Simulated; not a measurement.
# Ba3O6Zn3, r2SCAN: a self-consistent calculation at fixed positions

Program: an electronic-structure code (development build), plane waves with its own PAW datasets. The cell matches entry 1540010 of the Crystallography Open Database, at 0.961 times its volume per atom.

## Input

Lengths are in Å, energies in eV and positions fractional. Keys for the starting density, mixing and convergence are left out.

```yaml
crystal:
  lattice:
    - [5.80859459, 0.0, 0.0]
    - [-2.90429729, 5.03039489, 0.0]
    - [0.0, 0.0, 6.64544274]
  atoms:
    - { symbol: Ba, position: [0.347, 0.0, 0.3333] }
    - { symbol: Ba, position: [0.0, 0.347, 0.66663] }
    - { symbol: Ba, position: [0.653, 0.653, 0.99997] }
    - { symbol: O, position: [0.698, 0.118, 0.04] }
    - { symbol: O, position: [0.882, 0.58, 0.37333] }
    - { symbol: O, position: [0.42, 0.302, 0.70667] }
    - { symbol: O, position: [0.118, 0.698, 0.96] }
    - { symbol: O, position: [0.58, 0.882, 0.62667] }
    - { symbol: O, position: [0.302, 0.42, 0.29333] }
    - { symbol: Zn, position: [0.418, 0.0, 0.8333] }
    - { symbol: Zn, position: [0.0, 0.418, 0.16663] }
    - { symbol: Zn, position: [0.582, 0.582, 0.49997] }
kpoints:
  mp_grid: { grid: [4, 4, 3], shift: [0.0, 0.0, 0.0] }
magnetization:
  spin_polarized: false
scf:
  occupations: { method: fermi_dirac, width: 0.0511 }
  lower_state_search: "off"
hamiltonian:
  pseudopotentials: { kind: paw }
  xc: r2scan
basis:
  ecutwfc: 500
```

## Result

- Free energy: -31293.2898 eV per cell, -2607.7742 eV per atom (its zero depends on the PAW datasets)
- Energy extrapolated to zero smearing: -31293.2898 eV per cell
- Valence electrons: 102
- k-points at the start of the run: 10
- Spin: not polarised

Electrons near each atom are the smooth valence density's integral over a sphere (radii in Å: Ba 1.40, O 0.95, Zn 1.40). The spheres may overlap, only waves up to 11 Å⁻¹ are summed, and the values aren't ionic charges.

| Atom | Electrons |
|---|---|
| Ba 1 | 7.43 |
| Ba 2 | 7.43 |
| Ba 3 | 7.43 |
| O 4 | 5.71 |
| O 5 | 5.71 |
| O 6 | 5.71 |
| O 7 | 5.71 |
| O 8 | 5.71 |
| O 9 | 5.71 |
| Zn 10 | 12.01 |
| Zn 11 | 12.01 |
| Zn 12 | 12.02 |

Long-wave Fourier components of the smooth valence density, as its integral over the cell times exp(-iG·r), in electrons:

| h k l | d, Å | Re | Im |
|---|---|---|---|
| 1 0 0 | 5.030 | -13.8 | 0.00 |
| 1 -1 0 | 5.030 | -13.8 | 0.00 |
| 0 1 0 | 5.030 | -13.8 | 0.00 |
| 1 0 1 | 4.011 | 9.95 | -17.2 |
| 1 0 -1 | 4.011 | 8.34 | 14.4 |
| 0 1 1 | 4.011 | 8.34 | 14.4 |
| 0 1 -1 | 4.011 | 9.95 | -17.2 |
| 1 -1 1 | 4.011 | -16.7 | 0.00 |
| 1 -1 -1 | 4.011 | -19.9 | 0.00 |
| 2 -1 0 | 2.904 | -21.7 | 8.63 |
| 1 1 0 | 2.904 | -21.7 | -8.63 |
| 1 -2 0 | 2.904 | -21.7 | -8.63 |
| 0 1 2 | 2.772 | -13.0 | 22.4 |
| 0 1 -2 | 2.772 | 5.36 | 9.29 |

This state isn't known to be the ground state.
